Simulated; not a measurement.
# In2O2, PBE: a self-consistent calculation at fixed positions

Program: an electronic-structure code (development build), plane waves with its own PAW datasets. The cell is a known structure type with other elements put in, then strained and with its atoms displaced. It was generated, and needn't be a real material.

## Input

Lengths are in Å, energies in eV and positions fractional. Keys for the starting density, mixing and convergence are left out.

```yaml
crystal:
  lattice:
    - [3.582408, 0.006566, 0.011137]
    - [-1.785518, 3.010473, 0.024561]
    - [0.017946, 0.056062, 5.800952]
  atoms:
    - { symbol: In, position: [0.366947, 0.689463, 0.993567] }
    - { symbol: In, position: [0.68104, 0.326987, 0.482674] }
    - { symbol: O, position: [0.317032, 0.647214, 0.385576] }
    - { symbol: O, position: [0.668677, 0.321394, 0.884881] }
kpoints:
  mp_grid: { grid: [6, 6, 3], shift: [0.5, 0.5, 0.0] }
magnetization:
  spin_polarized: false
scf:
  occupations: { method: fermi_dirac, width: 0.0765 }
  lower_state_search: "off"
hamiltonian:
  pseudopotentials: { kind: paw }
  xc: pbe
basis:
  ecutwfc: 420
```

## Result

- Free energy: -12328.9316 eV per cell, -3082.2329 eV per atom (its zero depends on the PAW datasets)
- Energy extrapolated to zero smearing: -12328.9237 eV per cell
- Valence electrons: 38
- k-points at the start of the run: 54
- Spin: not polarised

Electrons near each atom are the smooth valence density's integral over a sphere (radii in Å: In 1.40, O 0.95). The spheres may overlap, only waves up to 11 Å⁻¹ are summed, and the values aren't ionic charges.

| Atom | Electrons |
|---|---|
| In 1 | 11.66 |
| In 2 | 11.64 |
| O 3 | 5.69 |
| O 4 | 5.68 |

Long-wave Fourier components of the smooth valence density, as its integral over the cell times exp(-iG·r), in electrons:

| h k l | d, Å | Re | Im |
|---|---|---|---|
| 0 0 1 | 5.800 | 0.04 | -0.72 |
| 1 0 0 | 3.084 | -12.5 | 1.08 |
| 1 -1 0 | 3.075 | -12.8 | 1.05 |
| 0 1 0 | 3.013 | -11.0 | -0.15 |
| 0 0 2 | 2.900 | 15.6 | 10.8 |
| 1 0 1 | 2.741 | -6.07 | -5.88 |
| 1 -1 -1 | 2.722 | -2.99 | 6.24 |
| 1 -1 1 | 2.711 | 4.69 | 6.37 |
| 1 0 -1 | 2.706 | 2.07 | -5.60 |
| 0 1 1 | 2.696 | 4.90 | 7.74 |
| 0 1 -1 | 2.653 | -2.59 | 6.23 |
| 1 0 2 | 2.129 | -6.62 | -2.94 |
| 1 -1 -2 | 2.115 | -6.14 | 4.92 |
| 0 1 2 | 2.110 | -3.78 | -3.68 |

This state isn't known to be the ground state.
